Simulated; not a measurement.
# Co2Se2, PBE: a self-consistent calculation at fixed positions

Program: an electronic-structure code (development build), plane waves with its own PAW datasets. The cell is a known structure type with other elements put in, at an estimated volume. It was generated, and needn't be a real material.

## Input

Lengths are in Å, energies in eV and positions fractional. Keys for the starting density, mixing and convergence are left out.

```yaml
crystal:
  lattice:
    - [0.0, 5.2239, 5.2239]
    - [2.61195, 0.0, 2.61195]
    - [2.61195, 2.61195, 0.0]
  atoms:
    - { symbol: Co, position: [0.0, 0.0, 0.0], spin: 2.31, spin_axis: [0.8026, 0.39168, 0.44991] }
    - { symbol: Se, position: [0.25, 0.5, 0.5] }
    - { symbol: Co, position: [0.5, 0.0, 0.0], spin: 2.31, spin_axis: [0.50407, -0.84863, -0.16042] }
    - { symbol: Se, position: [0.75, 0.5, 0.5] }
kpoints:
  mp_grid: { grid: [3, 6, 6], shift: [0.0, 0.0, 0.0] }
magnetization:
  noncollinear: true
  spin_orbit: false
scf:
  occupations: { method: fermi_dirac }
hamiltonian:
  pseudopotentials: { kind: paw }
  xc: pbe
basis:
  ecutwfc: 420
```

## Result

The moments were held by a constraint that the input above leaves out: spin_locking {"lock_directions": true}.

- Free energy: -21189.8440 eV per cell, -5297.4610 eV per atom (its zero depends on the PAW datasets)
- Energy extrapolated to zero smearing: -21189.7071 eV per cell
- Valence electrons: 66
- k-points at the start of the run: 108 (the crystal's symmetry wasn't imposed)
- Spin: spinor wavefunctions
- Total spin moment of the cell: about (2.6, -0.9, 0.6) μB

Electrons near each atom are the smooth valence density's integral over a sphere (radii in Å: Co 1.39, Se 1.40). The spheres may overlap, only waves up to 11 Å⁻¹ are summed, and the values aren't ionic charges. The spin moments are the program's own, under a smooth weight round each atom that overlaps its neighbours', so an atom can show some of a neighbour's spin and they needn't add up to the total.

| Atom | Electrons | Spin moment (x, y, z), μB |
|---|---|---|
| Co 1 | 16.24 | 1.41, 0.68, 0.79 |
| Se 2 | 15.00 | 0.06, -0.02, 0.01 |
| Co 3 | 16.24 | 0.89, -1.49, -0.28 |
| Se 4 | 15.00 | 0.06, -0.02, 0.01 |

Long-wave Fourier components of the smooth valence density, as the integral over the cell of the density times exp(-iG·r), in electrons:

| h k l | d, Å | Re | Im |
|---|---|---|---|
| 0 0 1 | 3.016 | 3.34 | 0.00 |
| 0 1 0 | 3.016 | 3.34 | 0.00 |
| 2 0 0 | 3.016 | 3.34 | 0.00 |
| 2 1 1 | 3.016 | 3.34 | 0.00 |
| 0 1 1 | 2.612 | 42.8 | 0.00 |
| 2 0 1 | 2.612 | 42.8 | 0.00 |
| 2 1 0 | 2.612 | 42.8 | 0.00 |
| 0 1 -1 | 1.847 | 32.2 | 0.00 |
| 2 0 -1 | 1.847 | 32.2 | 0.00 |
| 2 1 2 | 1.847 | 32.2 | 0.00 |
| 2 -1 0 | 1.847 | 32.2 | 0.00 |
| 2 2 1 | 1.847 | 32.2 | 0.00 |
| 4 1 1 | 1.847 | 32.2 | 0.00 |
| 0 1 2 | 1.575 | 3.23 | 0.00 |
